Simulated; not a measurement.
# Ni4Si2O8, PBE +U: a self-consistent calculation at fixed positions

Program: an electronic-structure code (development build), plane waves with its own PAW datasets. The cell matches entry 9005818 of the Crystallography Open Database, at 1.002 times its volume per atom.

## Input

Lengths are in Å, energies in eV and positions fractional. Keys for the starting density, mixing and convergence are left out.

```yaml
crystal:
  lattice:
    - [0.0, 4.03146265, 4.03146265]
    - [4.03146265, 0.0, 4.03146265]
    - [4.03146265, 4.03146265, 0.0]
  atoms:
    - { symbol: Ni, position: [0.625, 0.625, 0.625], spin: 2.0 }
    - { symbol: Ni, position: [0.125, 0.625, 0.625], spin: 2.0 }
    - { symbol: Ni, position: [0.625, 0.625, 0.125], spin: 2.0 }
    - { symbol: Ni, position: [0.625, 0.125, 0.625], spin: 2.0 }
    - { symbol: Si, position: [0.0, 0.0, 0.0] }
    - { symbol: Si, position: [0.25, 0.25, 0.25] }
    - { symbol: O, position: [0.3688, 0.3688, 0.3688] }
    - { symbol: O, position: [0.3564, 0.8812, 0.8812] }
    - { symbol: O, position: [0.3688, 0.3688, 0.8936] }
    - { symbol: O, position: [0.8812, 0.3564, 0.8812] }
    - { symbol: O, position: [0.8936, 0.3688, 0.3688] }
    - { symbol: O, position: [0.8812, 0.8812, 0.8812] }
    - { symbol: O, position: [0.3688, 0.8936, 0.3688] }
    - { symbol: O, position: [0.8812, 0.8812, 0.3564] }
kpoints:
  mp_grid: { grid: [4, 4, 4], shift: [0.0, 0.0, 0.0] }
magnetization:
  spin_polarized: true
scf:
  occupations: { method: cold, width: 0.0758 }
hamiltonian:
  pseudopotentials: { kind: paw }
  xc: pbe
  hubbard:
    projectors: all-electron-ortho-atomic
    sites: [{ species: Ni, l: d, u_eff: 3.03 }]
basis:
  ecutwfc: 420
```

## Result

- Free energy: -29168.9580 eV per cell, -2083.4970 eV per atom (its zero depends on the PAW datasets)
- Energy extrapolated to zero smearing: -29168.9580 eV per cell
- Valence electrons: 128
- k-points at the start of the run: 8
- Spin: collinear
- Total spin moment of the cell: about 8.0 μB

Electrons near each atom are the smooth valence density's integral over a sphere (radii in Å: Ni 1.38, Si 1.40, O 0.95). The spheres may overlap, only waves up to 11 Å⁻¹ are summed, and the values aren't ionic charges. The spin moments are the program's own, from other spheres that don't overlap.

| Atom | Electrons | Spin moment, μB |
|---|---|---|
| Ni 1 | 17.65 | 1.64 |
| Ni 2 | 17.65 | 1.64 |
| Ni 3 | 17.65 | 1.64 |
| Ni 4 | 17.65 | 1.64 |
| Si 5 | 6.66 | 0.01 |
| Si 6 | 6.66 | 0.01 |
| O 7 | 5.86 | 0.13 |
| O 8 | 5.86 | 0.13 |
| O 9 | 5.86 | 0.13 |
| O 10 | 5.86 | 0.13 |
| O 11 | 5.86 | 0.13 |
| O 12 | 5.86 | 0.13 |
| O 13 | 5.86 | 0.13 |
| O 14 | 5.86 | 0.13 |

Long-wave Fourier components of the smooth valence density, as its integral over the cell times exp(-iG·r), in electrons:

| h k l | d, Å | Re | Im |
|---|---|---|---|
| 0 0 1 | 4.655 | -18.2 | 18.2 |
| 0 1 0 | 4.655 | -18.2 | 18.2 |
| 1 0 0 | 4.655 | -18.2 | 18.2 |
| 1 1 1 | 4.655 | -18.2 | -18.2 |
| 0 1 -1 | 2.851 | 1.69 | 0.00 |
| 1 0 -1 | 2.851 | 1.69 | 0.00 |
| 1 1 2 | 2.851 | 1.69 | 0.00 |
| 1 -1 0 | 2.851 | 1.69 | 0.00 |
| 1 2 1 | 2.851 | 1.69 | 0.00 |
| 2 1 1 | 2.851 | 1.69 | 0.00 |
| 0 1 2 | 2.431 | 17.9 | 17.9 |
| 0 2 1 | 2.431 | 17.9 | 17.9 |
| 1 0 2 | 2.431 | 17.9 | 17.9 |
| 1 1 -1 | 2.431 | 17.9 | -17.9 |

This state isn't known to be the ground state.
